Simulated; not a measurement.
# Y3Zn3Ru3, PBE0: a self-consistent calculation at fixed positions

Program: an electronic-structure code (development build), plane waves with its own PAW datasets. The cell is a known structure type with other elements put in, then strained and with its atoms displaced. It was generated, and needn't be a real material.

## Input

Lengths are in Å, energies in eV and positions fractional. Keys for the starting density, mixing and convergence are left out.

```yaml
crystal:
  lattice:
    - [3.695244, 6.435203, -0.003152]
    - [-3.562699, 6.358678, 0.091228]
    - [-0.050978, 0.027466, 3.897883]
  atoms:
    - { symbol: "Y", position: [0.600421, 0.403213, 0.493636] }
    - { symbol: "Y", position: [0.406144, 0.999771, 0.506606] }
    - { symbol: "Y", position: [0.005388, 0.587833, 0.498154] }
    - { symbol: Zn, position: [0.334726, 0.336242, 0.001527] }
    - { symbol: Zn, position: [0.669477, 0.67593, 0.990511] }
    - { symbol: Zn, position: [0.986554, 0.006142, 0.520446] }
    - { symbol: Ru, position: [0.260501, 0.740595, 0.998759] }
    - { symbol: Ru, position: [0.750685, 0.00182, 0.988522] }
    - { symbol: Ru, position: [0.004484, 0.240216, 0.986965] }
kpoints:
  mp_grid: { grid: [2, 2, 3], shift: [0, 0, 0] }
magnetization:
  spin_polarized: false
scf:
  occupations: { method: fermi_dirac }
hamiltonian:
  pseudopotentials: { kind: paw }
  xc: pbe0
basis:
  ecutwfc: 420
```

## Result

The hybrid ran on the mesh above. Its free energy and density were then corrected to a 3×3×5 mesh, by adding the change that a PBE run showed between the two meshes.

- Free energy: -39150.4300 eV per cell, -4350.0478 eV per atom (its zero depends on the PAW datasets)
- Valence electrons: 117
- k-points at the start of the run: 8
- Spin: not polarised

Electrons near each atom are the smooth valence density's integral over a sphere (radii in Å: Y 1.40, Zn 1.40, Ru 1.40). The spheres may overlap, only waves up to 11 Å⁻¹ are summed, and the values aren't ionic charges.

| Atom | Electrons |
|---|---|
| Y 1 | 8.80 |
| Y 2 | 8.79 |
| Y 3 | 8.77 |
| Zn 4 | 11.42 |
| Zn 5 | 11.40 |
| Zn 6 | 11.52 |
| Ru 7 | 14.92 |
| Ru 8 | 14.97 |
| Ru 9 | 14.94 |

Long-wave Fourier components of the smooth valence density, as its integral over the cell times exp(-iG·r), in electrons:

| h k l | d, Å | Re | Im |
|---|---|---|---|
| 1 1 0 | 6.395 | 8.55 | 0.74 |
| 1 0 0 | 6.369 | 7.68 | 0.71 |
| 0 1 0 | 6.254 | 8.62 | -0.59 |
| 0 0 1 | 3.897 | 24.9 | 3.60 |
| 2 1 0 | 3.710 | 7.71 | -9.02 |
| 1 2 0 | 3.642 | 8.18 | 7.16 |
| 1 -1 0 | 3.627 | 8.69 | 13.0 |
| 0 1 1 | 3.352 | -2.88 | 3.10 |
| 1 1 1 | 3.349 | -2.55 | 0.83 |
| 1 0 -1 | 3.348 | -3.15 | -2.67 |
| 1 1 -1 | 3.307 | -4.07 | -0.44 |
| 1 0 1 | 3.300 | -5.29 | 0.76 |
| 0 1 -1 | 3.264 | -3.37 | -1.41 |
| 2 2 0 | 3.198 | 0.50 | 0.92 |

This state isn't known to be the ground state.
